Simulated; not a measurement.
# B8Os6Sc2, r2SCAN: a self-consistent calculation at fixed positions

Program: an electronic-structure code (development build), plane waves with its own PAW datasets. The cell is strained, with displaced atoms. It was generated, and needn't be a real material.

## Input

Lengths are in Å, energies in eV and positions fractional. Keys for the starting density, mixing and convergence are left out.

```yaml
crystal:
  lattice:
    - [3.03196, -0.010099, 0.019938]
    - [1.536171, -6.09342, 0.032245]
    - [-0.066357, 0.037082, -10.045806]
  atoms:
    - { symbol: B, position: [0.677164, 0.717631, 0.753594] }
    - { symbol: B, position: [0.322909, 0.291986, 0.25068] }
    - { symbol: Os, position: [0.201417, 0.600114, 0.391623] }
    - { symbol: Os, position: [0.818999, 0.405608, 0.892442] }
    - { symbol: Os, position: [0.77795, 0.382541, 0.609465] }
    - { symbol: Os, position: [0.210989, 0.610465, 0.112477] }
    - { symbol: B, position: [0.386969, 0.257927, 0.750422] }
    - { symbol: B, position: [0.635294, 0.738542, 0.255818] }
    - { symbol: Sc, position: [0.516587, 0.003576, 0.00273] }
    - { symbol: Sc, position: [0.523746, 0.002006, 0.49478] }
    - { symbol: B, position: [0.12555, 0.704959, 0.884255] }
    - { symbol: B, position: [0.843331, 0.303564, 0.387323] }
    - { symbol: B, position: [0.856305, 0.314807, 0.103804] }
    - { symbol: B, position: [0.114937, 0.684048, 0.609673] }
    - { symbol: Os, position: [0.029241, 0.982372, 0.756584] }
    - { symbol: Os, position: [0.988335, 0.017811, 0.250364] }
kpoints:
  mp_grid: { grid: [6, 3, 2], shift: [0.5, 0.0, 0.0] }
magnetization:
  spin_polarized: false
scf:
  occupations: { method: fermi_dirac }
  lower_state_search: "off"
hamiltonian:
  pseudopotentials: { kind: paw }
  xc: r2scan
basis:
  ecutwfc: 500
```

## Result

- Free energy: -73925.4884 eV per cell, -4620.3430 eV per atom (its zero depends on the PAW datasets)
- Energy extrapolated to zero smearing: -73925.4467 eV per cell
- Valence electrons: 142
- k-points at the start of the run: 18
- Spin: not polarised

Electrons near each atom are the smooth valence density's integral over a sphere (radii in Å: B 1.15, Os 1.40, Sc 1.40). The spheres may overlap, only waves up to 11 Å⁻¹ are summed, and the values aren't ionic charges.

| Atom | Electrons |
|---|---|
| B 1 | 3.05 |
| B 2 | 2.97 |
| Os 3 | 15.08 |
| Os 4 | 15.04 |
| Os 5 | 15.05 |
| Os 6 | 15.04 |
| B 7 | 3.16 |
| B 8 | 3.19 |
| Sc 9 | 9.63 |
| Sc 10 | 9.62 |
| B 11 | 3.01 |
| B 12 | 2.96 |
| B 13 | 2.90 |
| B 14 | 2.84 |
| Os 15 | 15.27 |
| Os 16 | 15.23 |

Long-wave Fourier components of the smooth valence density, as its integral over the cell times exp(-iG·r), in electrons:

| h k l | d, Å | Re | Im |
|---|---|---|---|
| 0 0 1 | 10.045 | 0.45 | -0.69 |
| 0 1 0 | 6.088 | -2.16 | -0.33 |
| 0 1 -1 | 5.223 | -12.0 | 1.42 |
| 0 1 1 | 5.190 | 12.4 | 1.46 |
| 0 0 2 | 5.022 | -5.67 | 1.60 |
| 0 1 -2 | 3.888 | -12.4 | -1.04 |
| 0 1 2 | 3.861 | -14.3 | -0.58 |
| 0 0 3 | 3.348 | -1.36 | -0.74 |
| 0 2 0 | 3.044 | 30.2 | -0.39 |
| 1 1 0 | 2.946 | 17.3 | 1.31 |
| 0 1 -3 | 2.943 | -17.6 | -0.70 |
| 1 0 0 | 2.937 | 16.1 | 0.80 |
| 0 1 3 | 2.925 | 16.2 | -2.84 |
| 0 2 -1 | 2.919 | 24.0 | 0.53 |

This state isn't known to be the ground state.
